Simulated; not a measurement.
# Sm2C2, LDA with spin-orbit coupling: a self-consistent calculation at fixed positions

Program: an electronic-structure code (development build), plane waves with its own PAW datasets. The cell is a known structure type with other elements put in, at an estimated volume. It was generated, and needn't be a real material.

## Input

Lengths are in Å, energies in eV and positions fractional. Keys for the starting density, mixing and convergence are left out.

```yaml
crystal:
  lattice:
    - [2.56714062, 2.56714062, 5.13428125]
    - [-2.56714062, 2.56714062, 0.0]
    - [2.56714062, 2.56714062, 0.0]
  atoms:
    - { symbol: Sm, position: [0.0, 0.0, 0.0], spin: 5, spin_axis: [0.70711, 0.70711, 0.0] }
    - { symbol: Sm, position: [0.5, 0.5, 0.0], spin: -5, spin_axis: [0.70711, 0.70711, 0.0] }
    - { symbol: C, position: [0.25, 0.0, 0.25] }
    - { symbol: C, position: [0.75, 0.5, 0.25] }
kpoints:
  mp_grid: { grid: [4, 5, 6], shift: [0.0, 0.5, 0.5] }
magnetization:
  noncollinear: true
  spin_orbit: true
scf:
  occupations: { method: fermi_dirac }
hamiltonian:
  pseudopotentials: { kind: paw_fr }
  xc: lda
basis:
  ecutwfc: 420
```

## Result

- Free energy: -16596.0965 eV per cell, -4149.0241 eV per atom (its zero depends on the PAW datasets)
- Energy extrapolated to zero smearing: -16595.8936 eV per cell
- Valence electrons: 40
- k-points at the start of the run: 36
- Spin: spinor wavefunctions
- Total spin moment of the cell: about (0.0, 0.0, 0.0) μB

Electrons near each atom are the smooth valence density's integral over a sphere (radii in Å: Sm 1.40, C 1.06). The spheres may overlap, only waves up to 11 Å⁻¹ are summed, and the values aren't ionic charges. The spin moments are the program's own, under a smooth weight round each atom that overlaps its neighbours', so an atom can show some of a neighbour's spin and they needn't add up to the total.

| Atom | Electrons | Spin moment (x, y, z), μB |
|---|---|---|
| Sm 1 | 14.22 | 2.94, 2.94, 2.35 |
| Sm 2 | 14.22 | -2.94, -2.94, -2.35 |
| C 3 | 3.82 | 0.00, 0.00, 0.00 |
| C 4 | 3.82 | 0.00, 0.00, 0.00 |

Long-wave Fourier components of the smooth valence density, as its integral over the cell times exp(-iG·r), in electrons:

| h k l | d, Å | Re | Im |
|---|---|---|---|
| 0 0 1 | 2.964 | 17.1 | -4.94 |
| 1 1 0 | 2.964 | 17.1 | -4.94 |
| 1 -1 0 | 2.964 | 17.1 | -4.94 |
| 2 0 1 | 2.964 | 17.1 | 4.94 |
| 2 0 0 | 2.567 | 10.8 | 0.00 |
| 1 1 1 | 2.567 | 10.8 | 0.00 |
| 1 -1 1 | 2.567 | 10.8 | 0.00 |
| 1 1 -1 | 1.815 | 10.1 | 0.00 |
| 1 -1 -1 | 1.815 | 10.1 | 0.00 |
| 3 1 1 | 1.815 | 10.1 | 0.00 |
| 3 -1 1 | 1.815 | 10.1 | 0.00 |
| 0 2 0 | 1.815 | 10.1 | 0.00 |
| 2 0 2 | 1.815 | 10.1 | 0.00 |
| 2 0 -1 | 1.548 | 5.59 | -1.00 |

This state isn't known to be the ground state. An open f shell has many self-consistent states, and a run often ends in a higher one.
